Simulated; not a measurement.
# SnAuCd2Se4, revPBE: a self-consistent calculation at fixed positions

Program: an electronic-structure code (development build), plane waves with its own PAW datasets. The cell is a known structure type with other elements put in, then strained and with its atoms displaced. It was generated, and needn't be a real material.

## Input

Lengths are in Å, energies in eV and positions fractional. Keys for the starting density, mixing and convergence are left out.

```yaml
crystal:
  lattice:
    - [-3.594009, 3.733104, 3.252486]
    - [3.753622, -3.86992, 3.596618]
    - [3.683563, 3.959473, -3.411319]
  atoms:
    - { symbol: Sn, position: [0.500295, 0.492779, 0.006262] }
    - { symbol: Au, position: [0.002216, 0.002292, 0.998365] }
    - { symbol: Cd, position: [0.493737, 0.999978, 0.480443] }
    - { symbol: Cd, position: [0.000617, 0.511451, 0.511994] }
    - { symbol: Se, position: [0.561337, 0.550633, 0.643612] }
    - { symbol: Se, position: [0.425729, 0.086519, 0.985915] }
    - { symbol: Se, position: [0.898292, 0.894194, 0.329685] }
    - { symbol: Se, position: [0.106519, 0.418208, 0.016751] }
kpoints:
  mp_grid: { grid: [4, 4, 4], shift: [0.0, 0.5, 0.5] }
magnetization:
  spin_polarized: false
scf:
  occupations: { method: fermi_dirac }
  lower_state_search: "off"
hamiltonian:
  pseudopotentials: { kind: paw }
  xc: revpbe
basis:
  ecutwfc: 420
```

## Result

- Free energy: -57603.0585 eV per cell, -7200.3823 eV per atom (its zero depends on the PAW datasets)
- Energy extrapolated to zero smearing: -57603.0053 eV per cell
- Valence electrons: 137
- k-points at the start of the run: 32
- Spin: not polarised

Electrons near each atom are the smooth valence density's integral over a sphere (radii in Å: Sn 1.40, Au 1.40, Cd 1.40, Se 1.40). The spheres may overlap, only waves up to 11 Å⁻¹ are summed, and the values aren't ionic charges.

| Atom | Electrons |
|---|---|
| Sn 1 | 12.64 |
| Au 2 | 17.97 |
| Cd 3 | 18.49 |
| Cd 4 | 18.50 |
| Se 5 | 14.97 |
| Se 6 | 15.12 |
| Se 7 | 15.09 |
| Se 8 | 15.25 |

Long-wave Fourier components of the smooth valence density, as its integral over the cell times exp(-iG·r), in electrons:

| h k l | d, Å | Re | Im |
|---|---|---|---|
| 0 0 1 | 5.410 | 5.53 | -2.62 |
| 1 -1 0 | 5.276 | 8.07 | -2.56 |
| 0 1 -1 | 5.218 | 3.67 | -2.31 |
| 0 1 0 | 5.159 | 2.34 | -0.61 |
| 1 0 0 | 5.007 | 1.57 | -2.28 |
| 1 0 -1 | 4.913 | 3.02 | -3.30 |
| 1 -1 1 | 3.843 | 31.8 | 2.06 |
| 1 -1 -1 | 3.715 | 26.2 | 3.54 |
| 1 1 -1 | 3.419 | 4.45 | -3.48 |
| 1 -2 1 | 3.103 | 0.38 | -30.0 |
| 0 1 -2 | 3.098 | 3.51 | -42.7 |
| 1 0 1 | 3.062 | 6.65 | -31.4 |
| 0 1 1 | 3.061 | 8.99 | -34.2 |
| 1 -2 0 | 3.055 | -0.14 | -29.4 |

This state isn't known to be the ground state.
